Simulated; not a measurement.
# VCl2, PBE: a self-consistent calculation at fixed positions

Program: an electronic-structure code (development build), plane waves with its own PAW datasets. The cell matches entry 1528165 of the Crystallography Open Database, at 0.969 times its volume per atom.

## Input

Lengths are in Å, energies in eV and positions fractional. Keys for the starting density, mixing and convergence are left out.

```yaml
crystal:
  lattice:
    - [3.56190998, 0.0, 0.0]
    - [-1.78095499, 3.08470309, 0.0]
    - [0.0, 0.0, 5.76831533]
  atoms:
    - { symbol: V, position: [0.0, 0.0, 0.0] }
    - { symbol: Cl, position: [0.3333, 0.6667, 0.25] }
    - { symbol: Cl, position: [0.6667, 0.3333, 0.75] }
kpoints:
  mp_grid: { grid: [6, 6, 3], shift: [0.0, 0.0, 0.5] }
magnetization:
  spin_polarized: false
scf:
  occupations: { method: fermi_dirac }
  lower_state_search: "off"
hamiltonian:
  pseudopotentials: { kind: paw }
  xc: pbe
basis:
  ecutwfc: 420
```

## Result

- Free energy: -5073.8301 eV per cell, -1691.2767 eV per atom (its zero depends on the PAW datasets)
- Energy extrapolated to zero smearing: -5073.7570 eV per cell
- Valence electrons: 27
- k-points at the start of the run: 34
- Spin: not polarised

Electrons near each atom are the smooth valence density's integral over a sphere (radii in Å: V 1.40, Cl 1.28). The spheres may overlap, only waves up to 11 Å⁻¹ are summed, and the values aren't ionic charges.

| Atom | Electrons |
|---|---|
| V 1 | 11.93 |
| Cl 2 | 6.24 |
| Cl 3 | 6.24 |

Long-wave Fourier components of the smooth valence density, as its integral over the cell times exp(-iG·r), in electrons:

| h k l | d, Å | Re | Im |
|---|---|---|---|
| 0 0 1 | 5.768 | 11.2 | 0.00 |
| 1 -1 0 | 3.085 | 4.86 | 0.00 |
| 0 1 0 | 3.085 | 4.86 | 0.00 |
| 1 0 0 | 3.085 | 4.86 | 0.00 |
| 0 0 2 | 2.884 | 1.51 | 0.00 |
| 1 -1 1 | 2.720 | 12.9 | 0.00 |
| 1 -1 -1 | 2.720 | 2.54 | 0.00 |
| 1 0 1 | 2.720 | 2.54 | 0.00 |
| 1 0 -1 | 2.720 | 12.9 | 0.00 |
| 0 1 1 | 2.720 | 12.9 | 0.00 |
| 0 1 -1 | 2.720 | 2.54 | 0.00 |
| 1 -1 2 | 2.107 | 7.77 | 0.00 |
| 1 -1 -2 | 2.107 | 7.71 | 0.00 |
| 1 0 2 | 2.107 | 7.70 | 0.00 |

This state isn't known to be the ground state.
